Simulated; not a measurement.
# Ir3Nb4, a composed functional: a self-consistent calculation at fixed positions

Program: an electronic-structure code (development build), plane waves with its own PAW datasets. The cell is a crystal's, with a point defect. It was generated, and needn't be a real material.

## Input

Lengths are in Å, energies in eV and positions fractional. Keys for the starting density, mixing and convergence are left out.

```yaml
crystal:
  lattice:
    - [3.997004, 0.000242, 0.000328]
    - [0.000242, 3.998168, 0.000525]
    - [0.000629, 0.001008, 7.670963]
  atoms:
    - { symbol: Ir, position: [0.991041, 0.03298, 0.97515] }
    - { symbol: Nb, position: [0.979757, 0.484793, 0.273301] }
    - { symbol: Nb, position: [0.028282, 0.492313, 0.752764] }
    - { symbol: Nb, position: [0.491654, 0.988583, 0.277547] }
    - { symbol: Nb, position: [0.500975, 0.986496, 0.756802] }
    - { symbol: Ir, position: [0.498838, 0.511804, 0.012262] }
    - { symbol: Ir, position: [0.508939, 0.462324, 0.502382] }
kpoints:
  mp_grid: { grid: [5, 5, 3], shift: [0.0, 0.0, 0.0] }
magnetization:
  spin_polarized: false
scf:
  occupations: { method: gaussian, width: 0.0756 }
  lower_state_search: "off"
hamiltonian:
  pseudopotentials: { kind: paw }
  xc:
    exchange: { pbe: { weight: 1.0, kappa: 1.145, mu: 0.1167 } }
    correlation: pbesol
basis:
  ecutwfc: 420
```

## Result

- Free energy: -53339.6719 eV per cell, -7619.9531 eV per atom (its zero depends on the PAW datasets)
- Energy extrapolated to zero smearing: -53339.6623 eV per cell
- Valence electrons: 103
- k-points at the start of the run: 38
- Spin: not polarised

Electrons near each atom are the smooth valence density's integral over a sphere (radii in Å: Ir 1.40, Nb 1.40). The spheres may overlap, only waves up to 11 Å⁻¹ are summed, and the values aren't ionic charges.

| Atom | Electrons |
|---|---|
| Ir 1 | 16.23 |
| Nb 2 | 11.49 |
| Nb 3 | 11.64 |
| Nb 4 | 11.49 |
| Nb 5 | 11.63 |
| Ir 6 | 16.12 |
| Ir 7 | 16.23 |

Long-wave Fourier components of the smooth valence density, as its integral over the cell times exp(-iG·r), in electrons:

| h k l | d, Å | Re | Im |
|---|---|---|---|
| 0 0 1 | 7.671 | 12.4 | 1.75 |
| 0 1 0 | 3.998 | -12.3 | -4.46 |
| 1 0 0 | 3.997 | -12.7 | 0.46 |
| 0 0 2 | 3.836 | 2.39 | 7.99 |
| 0 1 1 | 3.546 | 10.8 | 3.71 |
| 0 1 -1 | 3.545 | 10.8 | -1.20 |
| 1 0 1 | 3.545 | 13.2 | 2.20 |
| 1 0 -1 | 3.544 | 9.45 | -2.60 |
| 1 1 0 | 2.827 | 2.86 | -2.22 |
| 1 -1 0 | 2.826 | 2.29 | 2.43 |
| 0 1 2 | 2.768 | -8.56 | 1.76 |
| 1 0 2 | 2.768 | -9.60 | 5.42 |
| 0 1 -2 | 2.768 | -9.75 | -8.39 |
| 1 0 -2 | 2.767 | -9.10 | -2.32 |

This state isn't known to be the ground state.
